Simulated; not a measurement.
# Si2HoCr2, PBE with spin-orbit coupling: a self-consistent calculation at fixed positions

Program: an electronic-structure code (development build), plane waves with its own PAW datasets. The cell matches entry 1521632 of the Crystallography Open Database, at 1.038 times its volume per atom.

## Input

Lengths are in Å, energies in eV and positions fractional. Keys for the starting density, mixing and convergence are left out.

```yaml
crystal:
  lattice:
    - [0.0, 3.942169, 0.0]
    - [3.942169, 0.0, 0.0]
    - [1.971084, 1.971084, -5.369591]
  atoms:
    - { symbol: Si, position: [0.3861, 0.3861, 0.2278] }
    - { symbol: Si, position: [0.6139, 0.6139, 0.7722] }
    - { symbol: Ho, position: [0.0, 0.0, 0.0] }
    - { symbol: Cr, position: [0.75, 0.25, 0.5] }
    - { symbol: Cr, position: [0.25, 0.75, 0.5] }
kpoints:
  mp_grid: { grid: [5, 5, 4], shift: [0.0, 0.0, 0.0] }
magnetization:
  noncollinear: true
  spin_orbit: true
scf:
  occupations: { method: gaussian, width: 0.0128 }
hamiltonian:
  pseudopotentials: { kind: paw_fr }
  xc: pbe
basis:
  ecutwfc: 420
```

## Result

- Free energy: -19359.4383 eV per cell, -3871.8877 eV per atom (its zero depends on the PAW datasets)
- Energy extrapolated to zero smearing: -19359.4346 eV per cell
- Valence electrons: 57
- k-points at the start of the run: 33
- Spin: spinor wavefunctions, with every site's spin moment under 0.01 μB

Electrons near each atom are the smooth valence density's integral over a sphere (radii in Å: Si 1.40, Ho 1.40, Cr 1.40). The spheres may overlap, only waves up to 11 Å⁻¹ are summed, and the values aren't ionic charges.

| Atom | Electrons |
|---|---|
| Si 1 | 3.70 |
| Si 2 | 3.70 |
| Ho 3 | 18.94 |
| Cr 4 | 13.50 |
| Cr 5 | 13.50 |

Long-wave Fourier components of the smooth valence density, as its integral over the cell times exp(-iG·r), in electrons:

| h k l | d, Å | Re | Im |
|---|---|---|---|
| 0 0 1 | 5.370 | -5.80 | 0.00 |
| 0 1 0 | 3.701 | 12.7 | 0.00 |
| 0 1 1 | 3.701 | 12.7 | 0.00 |
| 1 0 0 | 3.701 | 12.7 | 0.00 |
| 1 0 1 | 3.701 | 12.7 | 0.00 |
| 1 1 1 | 2.788 | -3.22 | 0.00 |
| 1 -1 0 | 2.788 | -3.22 | 0.00 |
| 0 0 2 | 2.685 | 28.1 | 0.00 |
| 0 1 2 | 2.650 | 13.2 | 0.00 |
| 0 1 -1 | 2.650 | 13.2 | 0.00 |
| 1 0 2 | 2.650 | 13.2 | 0.00 |
| 1 0 -1 | 2.650 | 13.2 | 0.00 |
| 1 1 0 | 2.474 | 27.9 | 0.00 |
| 1 1 2 | 2.474 | 27.9 | 0.00 |

A later search on this cell and these settings reached a state 490 meV per atom lower, so the state above isn't the ground state. An open f shell has many self-consistent states, and a run often ends in a higher one.
